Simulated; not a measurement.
# Cu4Si2Zr3, a composed functional: a self-consistent calculation at fixed positions

Program: an electronic-structure code (development build), plane waves with its own PAW datasets. The cell is disordered. It was generated, and needn't be a real material.

## Input

Lengths are in Å, energies in eV and positions fractional. Keys for the starting density, mixing and convergence are left out.

```yaml
crystal:
  lattice:
    - [5.468931, 1.315994, -0.679415]
    - [0.602005, 5.752873, 0.833269]
    - [-0.319398, -1.193946, 4.843495]
  atoms:
    - { symbol: Cu, position: [0.220762, 0.468528, 0.834368] }
    - { symbol: Cu, position: [0.908495, 0.417999, 0.415721] }
    - { symbol: Cu, position: [0.674221, 0.204412, 0.960445] }
    - { symbol: Cu, position: [0.641046, 0.170436, 0.444048] }
    - { symbol: Si, position: [0.480214, 0.587395, 0.222811] }
    - { symbol: Si, position: [0.287771, 0.119652, 0.553964] }
    - { symbol: Zr, position: [0.300941, 0.021284, 0.043654] }
    - { symbol: Zr, position: [0.051984, 0.804871, 0.364035] }
    - { symbol: Zr, position: [0.722833, 0.637139, 0.862266] }
kpoints:
  mp_grid: { grid: [4, 3, 4], shift: [0.5, 0.0, 0.0] }
magnetization:
  spin_polarized: false
scf:
  occupations: { method: fermi_dirac }
  lower_state_search: "off"
hamiltonian:
  pseudopotentials: { kind: paw }
  xc: { exchange: r2scan, correlation: pbe }
basis:
  ecutwfc: 500
```

## Result

- Free energy: -40383.4709 eV per cell, -4487.0523 eV per atom (its zero depends on the PAW datasets)
- Energy extrapolated to zero smearing: -40383.3854 eV per cell
- Valence electrons: 120
- k-points at the start of the run: 24
- Spin: not polarised

Electrons near each atom are the smooth valence density's integral over a sphere (radii in Å: Cu 1.40, Si 1.40, Zr 1.40). The spheres may overlap, only waves up to 11 Å⁻¹ are summed, and the values aren't ionic charges.

| Atom | Electrons |
|---|---|
| Cu 1 | 18.86 |
| Cu 2 | 18.93 |
| Cu 3 | 18.66 |
| Cu 4 | 18.79 |
| Si 5 | 3.77 |
| Si 6 | 3.84 |
| Zr 7 | 10.19 |
| Zr 8 | 10.09 |
| Zr 9 | 10.00 |

Long-wave Fourier components of the smooth valence density, as its integral over the cell times exp(-iG·r), in electrons:

| h k l | d, Å | Re | Im |
|---|---|---|---|
| 0 1 0 | 5.551 | -12.8 | -29.6 |
| 1 0 0 | 5.262 | -0.26 | 15.5 |
| 0 0 1 | 4.858 | 1.00 | 0.33 |
| 1 1 0 | 4.552 | 0.76 | 17.9 |
| 1 0 -1 | 4.021 | -25.5 | -5.47 |
| 1 1 -1 | 3.740 | 12.5 | 12.3 |
| 0 1 -1 | 3.718 | 2.23 | 16.6 |
| 0 1 1 | 3.596 | 1.78 | -10.4 |
| 1 -1 0 | 3.354 | -38.8 | -8.31 |
| 1 0 1 | 3.242 | -4.03 | -17.7 |
| 1 1 1 | 3.018 | -9.02 | -2.27 |
| 1 -1 -1 | 2.922 | 29.5 | -6.73 |
| 1 2 0 | 2.825 | 31.8 | -2.02 |
| 0 2 0 | 2.776 | 1.61 | -6.94 |

This state isn't known to be the ground state.
